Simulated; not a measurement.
# Co2Ba2Cl2H2, PBE: a self-consistent calculation at fixed positions

Program: an electronic-structure code (development build), plane waves with its own PAW datasets. The cell is a known structure type with other elements put in, at an estimated volume. It was generated, and needn't be a real material.

## Input

Lengths are in Å, energies in eV and positions fractional. Keys for the starting density, mixing and convergence are left out.

```yaml
crystal:
  lattice:
    - [0.0, 7.76335146, 0.0]
    - [4.48217737, 0.0, 0.0]
    - [0.0, 0.0, 5.3967843]
  atoms:
    - { symbol: Co, position: [0.16665, 0.50005, 0.5506] }
    - { symbol: Co, position: [0.66665, 5.0e-05, 0.5506] }
    - { symbol: Ba, position: [0.0, 0.0, 0.0] }
    - { symbol: Ba, position: [0.5, 0.5, 0.0] }
    - { symbol: Cl, position: [0.33335, 0.99995, 0.4463] }
    - { symbol: Cl, position: [0.83335, 0.49995, 0.4463] }
    - { symbol: H, position: [0.16665, 0.50005, 0.883] }
    - { symbol: H, position: [0.66665, 5.0e-05, 0.883] }
  symmetry: { detect: false, time_reversal: true }
kpoints:
  mp_grid: { grid: [3, 4, 4], shift: [0.0, 0.5, 0.0] }
magnetization:
  spin_polarized: true
scf:
  occupations: { method: cold, width: 0.0927 }
  lower_state_search: "off"
hamiltonian:
  pseudopotentials: { kind: paw }
  xc: pbe
basis:
  ecutwfc: 420
```

## Result

- Free energy: -24344.3486 eV per cell, -3043.0436 eV per atom (its zero depends on the PAW datasets)
- Energy extrapolated to zero smearing: -24344.3500 eV per cell
- Valence electrons: 70
- k-points at the start of the run: 24
- Spin: collinear
- Total spin moment of the cell: about 2.6 μB

Electrons near each atom are the smooth valence density's integral over a sphere (radii in Å: Co 1.39, Ba 1.40, Cl 1.28, H 0.66). The spheres may overlap, only waves up to 11 Å⁻¹ are summed, and the values aren't ionic charges. The spin moments are the program's own, from other spheres that don't overlap.

| Atom | Electrons | Spin moment, μB |
|---|---|---|
| Co 1 | 16.16 | 1.43 |
| Co 2 | 16.16 | 1.44 |
| Ba 3 | 7.32 | -0.04 |
| Ba 4 | 7.32 | -0.04 |
| Cl 5 | 6.16 | 0.01 |
| Cl 6 | 6.16 | 0.01 |
| H 7 | 0.65 | -0.01 |
| H 8 | 0.65 | 0.00 |

Long-wave Fourier components of the smooth valence density, as its integral over the cell times exp(-iG·r), in electrons:

| h k l | d, Å | Re | Im |
|---|---|---|---|
| 0 0 1 | 5.397 | -24.9 | 7.14 |
| 1 0 1 | 4.431 | 0.02 | 0.00 |
| 1 0 -1 | 4.431 | 0.02 | 0.03 |
| 1 1 0 | 3.882 | -9.55 | 18.0 |
| 1 -1 0 | 3.882 | -9.58 | 18.0 |
| 2 0 0 | 3.882 | -9.55 | -18.0 |
| 1 1 1 | 3.151 | 12.5 | -17.3 |
| 1 1 -1 | 3.151 | 32.7 | -10.7 |
| 1 -1 1 | 3.151 | 12.5 | -17.3 |
| 1 -1 -1 | 3.151 | 32.7 | -10.7 |
| 2 0 1 | 3.151 | 32.7 | 10.7 |
| 2 0 -1 | 3.151 | 12.5 | 17.3 |
| 2 1 0 | 2.934 | 0.02 | -0.03 |
| 2 -1 0 | 2.934 | 0.02 | -0.03 |

This state isn't known to be the ground state.
